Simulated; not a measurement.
# Si4Ru4Ho2, PBE: a self-consistent calculation at fixed positions

Program: an electronic-structure code (development build), plane waves with its own PAW datasets. The cell is disordered. It was generated, and needn't be a real material.

## Input

Lengths are in Å, energies in eV and positions fractional. Keys for the starting density, mixing and convergence are left out.

```yaml
crystal:
  lattice:
    - [6.716578, 0.181248, 1.509837]
    - [-0.786619, 4.606481, 0.680982]
    - [0.540984, 0.709204, 6.016224]
  atoms:
    - { symbol: Si, position: [0.43338, 0.179024, 0.011968] }
    - { symbol: Si, position: [0.758245, 0.459638, 0.991329] }
    - { symbol: Si, position: [0.55236, 0.774558, 0.759762] }
    - { symbol: Si, position: [0.983961, 0.903249, 0.491502] }
    - { symbol: Ru, position: [0.045773, 0.895676, 0.880258] }
    - { symbol: Ru, position: [0.660202, 0.870189, 0.156629] }
    - { symbol: Ru, position: [0.349555, 0.019519, 0.459346] }
    - { symbol: Ru, position: [0.29757, 0.428005, 0.696145] }
    - { symbol: Ho, position: [0.769336, 0.346977, 0.568032] }
    - { symbol: Ho, position: [0.242606, 0.583933, 0.207555] }
kpoints:
  mp_grid: { grid: [3, 4, 3], shift: [0.0, 0.5, 0.5] }
magnetization:
  spin_polarized: false
scf:
  occupations: { method: fermi_dirac }
  lower_state_search: "off"
hamiltonian:
  pseudopotentials: { kind: paw }
  xc: pbe
basis:
  ecutwfc: 420
```

## Result

- Free energy: -48691.1494 eV per cell, -4869.1149 eV per atom (its zero depends on the PAW datasets)
- Energy extrapolated to zero smearing: -48690.4369 eV per cell
- Valence electrons: 122
- k-points at the start of the run: 18
- Spin: not polarised

Electrons near each atom are the smooth valence density's integral over a sphere (radii in Å: Si 1.40, Ru 1.40, Ho 1.40). The spheres may overlap, only waves up to 11 Å⁻¹ are summed, and the values aren't ionic charges.

| Atom | Electrons |
|---|---|
| Si 1 | 3.74 |
| Si 2 | 3.49 |
| Si 3 | 3.48 |
| Si 4 | 3.43 |
| Ru 5 | 15.08 |
| Ru 6 | 15.15 |
| Ru 7 | 15.24 |
| Ru 8 | 15.10 |
| Ho 9 | 19.19 |
| Ho 10 | 19.19 |

Long-wave Fourier components of the smooth valence density, as its integral over the cell times exp(-iG·r), in electrons:

| h k l | d, Å | Re | Im |
|---|---|---|---|
| 1 0 0 | 6.430 | -5.82 | -14.2 |
| 0 0 1 | 5.541 | -8.95 | 0.07 |
| 1 0 1 | 5.168 | 3.40 | 9.56 |
| 0 1 0 | 4.495 | -3.31 | 5.46 |
| 0 1 1 | 4.123 | 23.8 | 20.3 |
| 1 -1 0 | 4.074 | -9.04 | 3.21 |
| 1 0 -1 | 3.626 | 11.2 | -11.2 |
| 1 1 1 | 3.601 | 4.08 | 33.2 |
| 1 1 0 | 3.389 | 8.01 | 11.1 |
| 1 -1 -1 | 3.354 | -1.51 | 0.76 |
| 2 0 1 | 3.321 | 8.42 | -12.4 |
| 1 -1 1 | 3.216 | 33.6 | 25.4 |
| 2 0 0 | 3.215 | -33.5 | 3.37 |
| 0 1 -1 | 3.082 | -10.6 | 24.2 |

This state isn't known to be the ground state.
